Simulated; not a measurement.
# Ni2Cl4, a composed functional: a self-consistent calculation at fixed positions

Program: an electronic-structure code (development build), plane waves with its own PAW datasets. The cell is a known structure type with other elements put in, at an estimated volume. It was generated, and needn't be a real material.

## Input

Lengths are in Å, energies in eV and positions fractional. Keys for the starting density, mixing and convergence are left out.

```yaml
crystal:
  lattice:
    - [6.02596624, 0.0, 0.0]
    - [0.0, 6.02596624, 0.0]
    - [0.0, 0.0, 3.73669412]
  atoms:
    - { symbol: Ni, position: [0.0, 0.0, 0.0] }
    - { symbol: Ni, position: [0.5, 0.5, 0.5] }
    - { symbol: Cl, position: [0.6999, 0.6999, 0.0] }
    - { symbol: Cl, position: [0.8001, 0.1999, 0.5] }
    - { symbol: Cl, position: [0.3001, 0.3001, 0.0] }
    - { symbol: Cl, position: [0.1999, 0.8001, 0.5] }
kpoints:
  mp_grid: { grid: [3, 3, 5], shift: [0.5, 0.5, 0.5] }
magnetization:
  spin_polarized: false
scf:
  occupations: { method: gaussian, width: 0.0168 }
  lower_state_search: "off"
hamiltonian:
  pseudopotentials: { kind: paw }
  xc: { exchange: r2scan, correlation: pbesol }
basis:
  ecutwfc: 500
```

## Result

- Free energy: -16048.5756 eV per cell, -2674.7626 eV per atom (its zero depends on the PAW datasets)
- Energy extrapolated to zero smearing: -16048.5742 eV per cell
- Valence electrons: 64
- k-points at the start of the run: 9
- Spin: not polarised

Electrons near each atom are the smooth valence density's integral over a sphere (radii in Å: Ni 1.38, Cl 1.28). The spheres may overlap, only waves up to 11 Å⁻¹ are summed, and the values aren't ionic charges.

| Atom | Electrons |
|---|---|
| Ni 1 | 16.97 |
| Ni 2 | 16.97 |
| Cl 3 | 6.18 |
| Cl 4 | 6.18 |
| Cl 5 | 6.18 |
| Cl 6 | 6.18 |

Long-wave Fourier components of the smooth valence density, as its integral over the cell times exp(-iG·r), in electrons:

| h k l | d, Å | Re | Im |
|---|---|---|---|
| 1 1 0 | 4.261 | 32.3 | 0.00 |
| 1 -1 0 | 4.261 | 32.3 | 0.00 |
| 0 1 1 | 3.176 | 23.0 | 0.00 |
| 0 1 -1 | 3.176 | 23.0 | 0.00 |
| 1 0 1 | 3.176 | 23.0 | 0.00 |
| 1 0 -1 | 3.176 | 23.0 | 0.00 |
| 0 2 0 | 3.013 | 15.8 | 0.00 |
| 2 0 0 | 3.013 | 15.8 | 0.00 |
| 1 1 1 | 2.809 | -11.4 | 0.00 |
| 1 1 -1 | 2.809 | -11.4 | 0.00 |
| 1 -1 1 | 2.809 | 11.4 | 0.00 |
| 1 -1 -1 | 2.809 | 11.4 | 0.00 |
| 1 2 0 | 2.695 | 6.60 | 0.00 |
| 1 -2 0 | 2.695 | -6.60 | 0.00 |

This state isn't known to be the ground state.
